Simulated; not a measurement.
# Pt4Sr, r2SCAN: a self-consistent calculation at fixed positions

Program: an electronic-structure code (development build), plane waves with its own PAW datasets. The cell is a crystal's, with a point defect. It was generated, and needn't be a real material.

## Input

Lengths are in Å, energies in eV and positions fractional. Keys for the starting density, mixing and convergence are left out.

```yaml
crystal:
  lattice:
    - [5.374304, 0.08272, 0.002354]
    - [-2.615514, 4.549093, 0.00762]
    - [0.001904, 0.008214, 4.303014]
  atoms:
    - { symbol: Pt, position: [0.46255, 0.003812, 0.559806] }
    - { symbol: Pt, position: [0.90898, 0.435972, 0.502672] }
    - { symbol: Pt, position: [0.335919, 0.720321, 0.967583] }
    - { symbol: Pt, position: [0.587915, 0.262595, 0.980842] }
    - { symbol: Sr, position: [0.942826, 0.995249, 0.987864] }
kpoints:
  mp_grid: { grid: [4, 4, 4], shift: [0.5, 0.0, 0.0] }
magnetization:
  spin_polarized: false
scf:
  occupations: { method: gaussian, width: 0.0248 }
  lower_state_search: "off"
hamiltonian:
  pseudopotentials: { kind: paw }
  xc: r2scan
basis:
  ecutwfc: 500
```

## Result

- Free energy: -53699.7903 eV per cell, -10739.9581 eV per atom (its zero depends on the PAW datasets)
- Energy extrapolated to zero smearing: -53699.7897 eV per cell
- Valence electrons: 82
- k-points at the start of the run: 32
- Spin: not polarised

Electrons near each atom are the smooth valence density's integral over a sphere (radii in Å: Pt 1.40, Sr 1.40). The spheres may overlap, only waves up to 11 Å⁻¹ are summed, and the values aren't ionic charges.

| Atom | Electrons |
|---|---|
| Pt 1 | 17.88 |
| Pt 2 | 17.13 |
| Pt 3 | 17.40 |
| Pt 4 | 17.57 |
| Sr 5 | 8.14 |

Long-wave Fourier components of the smooth valence density, as its integral over the cell times exp(-iG·r), in electrons:

| h k l | d, Å | Re | Im |
|---|---|---|---|
| 1 0 0 | 4.700 | -15.2 | 2.06 |
| 0 1 0 | 4.589 | 4.04 | -5.99 |
| 1 -1 0 | 4.575 | -38.8 | -7.11 |
| 0 0 1 | 4.303 | 7.10 | 10.3 |
| 1 0 1 | 3.178 | -8.08 | -11.6 |
| 1 0 -1 | 3.170 | -12.1 | 0.31 |
| 0 1 1 | 3.145 | 1.22 | 8.39 |
| 1 -1 -1 | 3.136 | 11.7 | 9.70 |
| 0 1 -1 | 3.133 | 2.68 | 0.77 |
| 1 -1 1 | 3.132 | 13.0 | -2.65 |
| 1 1 0 | 2.695 | 3.57 | -4.17 |
| 2 -1 0 | 2.686 | 21.7 | 8.28 |
| 1 -2 0 | 2.624 | 19.8 | -1.53 |
| 2 0 0 | 2.350 | 13.0 | 13.3 |

This state isn't known to be the ground state.
